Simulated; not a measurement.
# Mg2Sb2Eu, PBE: a self-consistent calculation at fixed positions

Program: an electronic-structure code (development build), plane waves with its own PAW datasets. The cell is disordered. It was generated, and needn't be a real material.

## Input

Lengths are in Å, energies in eV and positions fractional. Keys for the starting density, mixing and convergence are left out.

```yaml
crystal:
  lattice:
    - [4.18092, -1.264907, 0.074822]
    - [0.341517, 6.69273, 0.619947]
    - [-0.476826, 0.365707, 5.466003]
  atoms:
    - { symbol: Mg, position: [0.872063, 0.489351, 0.884172] }
    - { symbol: Mg, position: [0.192136, 0.143923, 0.123742] }
    - { symbol: Sb, position: [0.787439, 0.314414, 0.40775] }
    - { symbol: Sb, position: [0.607239, 0.998313, 0.821882] }
    - { symbol: Eu, position: [0.47841, 0.722871, 0.362844] }
kpoints:
  mp_grid: { grid: [4, 3, 4], shift: [0.0, 0.0, 0.5] }
magnetization:
  spin_polarized: false
scf:
  occupations: { method: fermi_dirac }
  lower_state_search: "off"
hamiltonian:
  pseudopotentials: { kind: paw }
  xc: pbe
basis:
  ecutwfc: 420
```

## Result

- Free energy: -25577.3334 eV per cell, -5115.4667 eV per atom (its zero depends on the PAW datasets)
- Energy extrapolated to zero smearing: -25576.8552 eV per cell
- Valence electrons: 67
- k-points at the start of the run: 24
- Spin: not polarised

Electrons near each atom are the smooth valence density's integral over a sphere (radii in Å: Mg 1.40, Sb 1.40, Eu 1.40). The spheres may overlap, only waves up to 11 Å⁻¹ are summed, and the values aren't ionic charges.

| Atom | Electrons |
|---|---|
| Mg 1 | 8.78 |
| Mg 2 | 8.86 |
| Sb 3 | 13.14 |
| Sb 4 | 13.11 |
| Eu 5 | 14.69 |

Long-wave Fourier components of the smooth valence density, as its integral over the cell times exp(-iG·r), in electrons:

| h k l | d, Å | Re | Im |
|---|---|---|---|
| 0 1 0 | 6.475 | 2.11 | -5.28 |
| 0 0 1 | 5.427 | -1.24 | -6.36 |
| 0 1 1 | 4.473 | 7.08 | 1.38 |
| 1 0 0 | 4.238 | -9.85 | 14.5 |
| 1 -1 0 | 3.987 | -17.0 | 9.21 |
| 0 1 -1 | 3.903 | 7.97 | -8.88 |
| 1 -1 -1 | 3.438 | 2.08 | 2.30 |
| 1 0 -1 | 3.426 | 17.2 | -6.79 |
| 1 0 1 | 3.261 | -2.35 | -3.71 |
| 0 2 0 | 3.237 | -1.19 | -2.40 |
| 1 1 0 | 3.225 | -5.25 | -21.4 |
| 1 -1 1 | 3.028 | 8.12 | -17.5 |
| 0 2 1 | 2.966 | 14.2 | 16.5 |
| 1 -2 0 | 2.913 | 18.5 | 4.67 |

This state isn't known to be the ground state.
